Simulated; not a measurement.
# PbMn6O8, PBE +U: a self-consistent calculation at fixed positions

Program: an electronic-structure code (development build), plane waves with its own PAW datasets. The cell is a known structure type with other elements put in, at an estimated volume. It was generated, and needn't be a real material.

## Input

Lengths are in Å, energies in eV and positions fractional. Keys for the starting density, mixing and convergence are left out.

```yaml
crystal:
  lattice:
    - [0.0, 4.6876752, 4.6876752]
    - [4.6876752, 0.0, 4.6876752]
    - [4.6876752, 4.6876752, 0.0]
  atoms:
    - { symbol: Pb, position: [0.0, 0.0, 0.0] }
    - { symbol: Mn, position: [0.0, 0.0, 0.5], spin: 4.5 }
    - { symbol: Mn, position: [0.5, 0.5, 0.0], spin: -4.5 }
    - { symbol: Mn, position: [0.5, 0.0, 0.0], spin: 4.5 }
    - { symbol: Mn, position: [0.0, 0.5, 0.5], spin: -4.5 }
    - { symbol: Mn, position: [0.5, 0.0, 0.5], spin: 4.5 }
    - { symbol: Mn, position: [0.0, 0.5, 0.0], spin: -4.5 }
    - { symbol: O, position: [0.145, 0.145, 0.145] }
    - { symbol: O, position: [0.435, 0.855, 0.855] }
    - { symbol: O, position: [0.145, 0.145, 0.565] }
    - { symbol: O, position: [0.855, 0.435, 0.855] }
    - { symbol: O, position: [0.565, 0.145, 0.145] }
    - { symbol: O, position: [0.855, 0.855, 0.855] }
    - { symbol: O, position: [0.145, 0.565, 0.145] }
    - { symbol: O, position: [0.855, 0.855, 0.435] }
kpoints:
  mp_grid: { grid: [4, 4, 4], shift: [0.0, 0.0, 0.0] }
magnetization:
  spin_polarized: true
scf:
  occupations: { method: fermi_dirac, width: 0.0606 }
hamiltonian:
  pseudopotentials: { kind: paw }
  xc: pbe
  hubbard: { projectors: atomic, sites: [{ species: Mn, l: d, u_eff: 5.51 }] }
basis:
  ecutwfc: 420
```

## Result

- Free energy: -39823.4325 eV per cell, -2654.8955 eV per atom (its zero depends on the PAW datasets)
- Energy extrapolated to zero smearing: -39823.4075 eV per cell
- Valence electrons: 152
- k-points at the start of the run: 13
- Spin: collinear
- Total spin moment of the cell: about -26.0 μB

Electrons near each atom are the smooth valence density's integral over a sphere (radii in Å: Pb 1.40, Mn 1.40, O 0.95). The spheres may overlap, only waves up to 11 Å⁻¹ are summed, and the values aren't ionic charges. The spin moments are the program's own, from other spheres that don't overlap.

| Atom | Electrons | Spin moment, μB |
|---|---|---|
| Pb 1 | 12.12 | 0.13 |
| Mn 2 | 14.80 | -3.75 |
| Mn 3 | 14.80 | -3.75 |
| Mn 4 | 14.80 | -3.75 |
| Mn 5 | 14.80 | -3.75 |
| Mn 6 | 14.80 | -3.75 |
| Mn 7 | 14.80 | -3.75 |
| O 8 | 5.79 | 0.10 |
| O 9 | 5.79 | 0.10 |
| O 10 | 5.79 | 0.10 |
| O 11 | 5.79 | 0.10 |
| O 12 | 5.79 | 0.10 |
| O 13 | 5.79 | 0.10 |
| O 14 | 5.79 | 0.10 |
| O 15 | 5.79 | 0.10 |

Long-wave Fourier components of the smooth valence density, as its integral over the cell times exp(-iG·r), in electrons:

| h k l | d, Å | Re | Im |
|---|---|---|---|
| 0 0 1 | 5.413 | 21.5 | 0.00 |
| 0 1 0 | 5.413 | 21.5 | 0.00 |
| 1 0 0 | 5.413 | 21.5 | 0.00 |
| 1 1 1 | 5.413 | 21.5 | 0.00 |
| 0 1 1 | 4.688 | -25.4 | 0.00 |
| 1 0 1 | 4.688 | -25.4 | 0.00 |
| 1 1 0 | 4.688 | -25.4 | 0.00 |
| 1 2 1 | 3.315 | -10.9 | 0.00 |
| 2 1 1 | 3.315 | -10.9 | 0.00 |
| 0 1 -1 | 3.315 | -10.9 | 0.00 |
| 1 0 -1 | 3.315 | -10.9 | 0.00 |
| 1 1 2 | 3.315 | -10.9 | 0.00 |
| 1 -1 0 | 3.315 | -10.9 | 0.00 |
| 0 1 2 | 2.827 | -5.09 | 0.00 |

This state isn't known to be the ground state.
